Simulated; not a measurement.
# O6Pb2TeMg, a composed functional: a self-consistent calculation at fixed positions

Program: an electronic-structure code (development build), plane waves with its own PAW datasets. The cell is strained, with displaced atoms. It was generated, and needn't be a real material.

## Input

Lengths are in Å, energies in eV and positions fractional. Keys for the starting density, mixing and convergence are left out.

```yaml
crystal:
  lattice:
    - [-0.085503, 4.091367, 3.829144]
    - [4.125289, -0.134877, 3.878519]
    - [4.116779, 4.132231, -0.126367]
  atoms:
    - { symbol: O, position: [0.728321, 0.304402, 0.25327] }
    - { symbol: O, position: [0.235118, 0.746195, 0.258802] }
    - { symbol: O, position: [0.308497, 0.689322, 0.714404] }
    - { symbol: O, position: [0.723054, 0.254239, 0.707461] }
    - { symbol: O, position: [0.216076, 0.276042, 0.754357] }
    - { symbol: O, position: [0.763807, 0.737287, 0.263992] }
    - { symbol: Pb, position: [0.289412, 0.209873, 0.257406] }
    - { symbol: Pb, position: [0.749578, 0.735223, 0.790153] }
    - { symbol: Te, position: [0.519635, 0.494286, 0.518475] }
    - { symbol: Mg, position: [0.983858, 0.006888, 0.001473] }
kpoints:
  mp_grid: { grid: [4, 4, 4], shift: [0.0, 0.0, 0.0] }
magnetization:
  spin_polarized: false
scf:
  occupations: { method: fermi_dirac, width: 0.0488 }
  lower_state_search: "off"
hamiltonian:
  pseudopotentials: { kind: paw }
  xc:
    exchange: { pbe: { weight: 1.0, kappa: 1.021, mu: 0.2768 } }
    correlation: pbesol
basis:
  ecutwfc: 420
```

## Result

- Free energy: -36474.9029 eV per cell, -3647.4903 eV per atom (its zero depends on the PAW datasets)
- Energy extrapolated to zero smearing: -36474.9029 eV per cell
- Valence electrons: 90
- k-points at the start of the run: 36
- Spin: not polarised

Electrons near each atom are the smooth valence density's integral over a sphere (radii in Å: O 0.95, Pb 1.40, Te 1.40, Mg 1.40). The spheres may overlap, only waves up to 11 Å⁻¹ are summed, and the values aren't ionic charges.

| Atom | Electrons |
|---|---|
| O 1 | 5.74 |
| O 2 | 5.59 |
| O 3 | 6.01 |
| O 4 | 5.98 |
| O 5 | 5.70 |
| O 6 | 5.79 |
| Pb 7 | 11.74 |
| Pb 8 | 11.75 |
| Te 9 | 16.47 |
| Mg 10 | 9.43 |

Long-wave Fourier components of the smooth valence density, as its integral over the cell times exp(-iG·r), in electrons:

| h k l | d, Å | Re | Im |
|---|---|---|---|
| 0 1 0 | 4.784 | -7.75 | -0.48 |
| 0 0 1 | 4.778 | -5.11 | 0.60 |
| 1 0 0 | 4.706 | -7.82 | 2.88 |
| 1 1 1 | 4.579 | -8.33 | 2.25 |
| 1 0 1 | 4.175 | 11.2 | 0.63 |
| 0 1 1 | 4.162 | 12.0 | -2.88 |
| 1 1 0 | 3.914 | 10.3 | -1.31 |
| 1 -1 0 | 2.983 | 22.1 | -3.86 |
| 0 1 -1 | 2.920 | 20.5 | 5.82 |
| 1 1 2 | 2.914 | 21.8 | -10.6 |
| 1 0 -1 | 2.880 | 21.6 | 2.01 |
| 1 2 1 | 2.824 | 21.7 | 2.04 |
| 2 1 1 | 2.795 | 20.6 | -9.07 |
| 1 -1 1 | 2.545 | -6.69 | 3.86 |

This state isn't known to be the ground state.
